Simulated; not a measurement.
# Ge2Cs2Se2, PBE: a self-consistent calculation at fixed positions

Program: an electronic-structure code (development build), plane waves with its own PAW datasets. The cell is a known structure type with other elements put in, at an estimated volume. It was generated, and needn't be a real material.

## Input

Lengths are in Å, energies in eV and positions fractional. Keys for the starting density, mixing and convergence are left out.

```yaml
crystal:
  lattice:
    - [2.457947, 4.257289, 0.0]
    - [-2.457947, 4.257289, 0.0]
    - [0.0, 0.0, 8.515656]
  atoms:
    - { symbol: Ge, position: [0.3333, 0.3334, 0.4582] }
    - { symbol: Ge, position: [0.6666, 0.6667, 0.9582] }
    - { symbol: Cs, position: [0.3333, 0.3334, 0.0014] }
    - { symbol: Cs, position: [0.6666, 0.6667, 0.5014] }
    - { symbol: Se, position: [0.0, 0.0, 0.25] }
    - { symbol: Se, position: [0.0, 0.0, 0.75] }
kpoints:
  mp_grid: { grid: [4, 4, 2], shift: [0.0, 0.0, 0.0] }
magnetization:
  spin_polarized: false
scf:
  occupations: { method: gaussian, width: 0.2427 }
  lower_state_search: "off"
hamiltonian:
  pseudopotentials: { kind: paw }
  xc: pbe
basis:
  ecutwfc: 420
```

## Result

- Free energy: -30866.6634 eV per cell, -5144.4439 eV per atom (its zero depends on the PAW datasets)
- Energy extrapolated to zero smearing: -30866.5810 eV per cell
- Valence electrons: 78
- k-points at the start of the run: 14
- Spin: not polarised

Electrons near each atom are the smooth valence density's integral over a sphere (radii in Å: Ge 1.40, Cs 1.40, Se 1.40). The spheres may overlap, only waves up to 11 Å⁻¹ are summed, and the values aren't ionic charges.

| Atom | Electrons |
|---|---|
| Ge 1 | 12.57 |
| Ge 2 | 12.57 |
| Cs 3 | 6.75 |
| Cs 4 | 6.75 |
| Se 5 | 14.80 |
| Se 6 | 14.80 |

Long-wave Fourier components of the smooth valence density, as its integral over the cell times exp(-iG·r), in electrons:

| h k l | d, Å | Re | Im |
|---|---|---|---|
| 0 0 2 | 4.258 | 3.35 | 11.1 |
| 0 1 0 | 4.257 | 9.88 | 0.01 |
| 1 0 0 | 4.257 | 9.88 | -0.01 |
| 1 1 0 | 4.257 | 9.89 | 0.00 |
| 0 1 1 | 3.808 | -4.90 | 10.5 |
| 0 1 -1 | 3.808 | 4.90 | 10.5 |
| 1 0 1 | 3.808 | -4.90 | 10.5 |
| 1 0 -1 | 3.808 | 4.90 | 10.5 |
| 1 1 1 | 3.808 | 4.90 | -10.5 |
| 1 1 -1 | 3.808 | -4.90 | -10.5 |
| 0 1 2 | 3.010 | -33.0 | -4.73 |
| 0 1 -2 | 3.010 | -33.0 | 4.74 |
| 1 0 2 | 3.010 | -33.0 | -4.74 |
| 1 0 -2 | 3.010 | -33.0 | 4.73 |

This state isn't known to be the ground state.
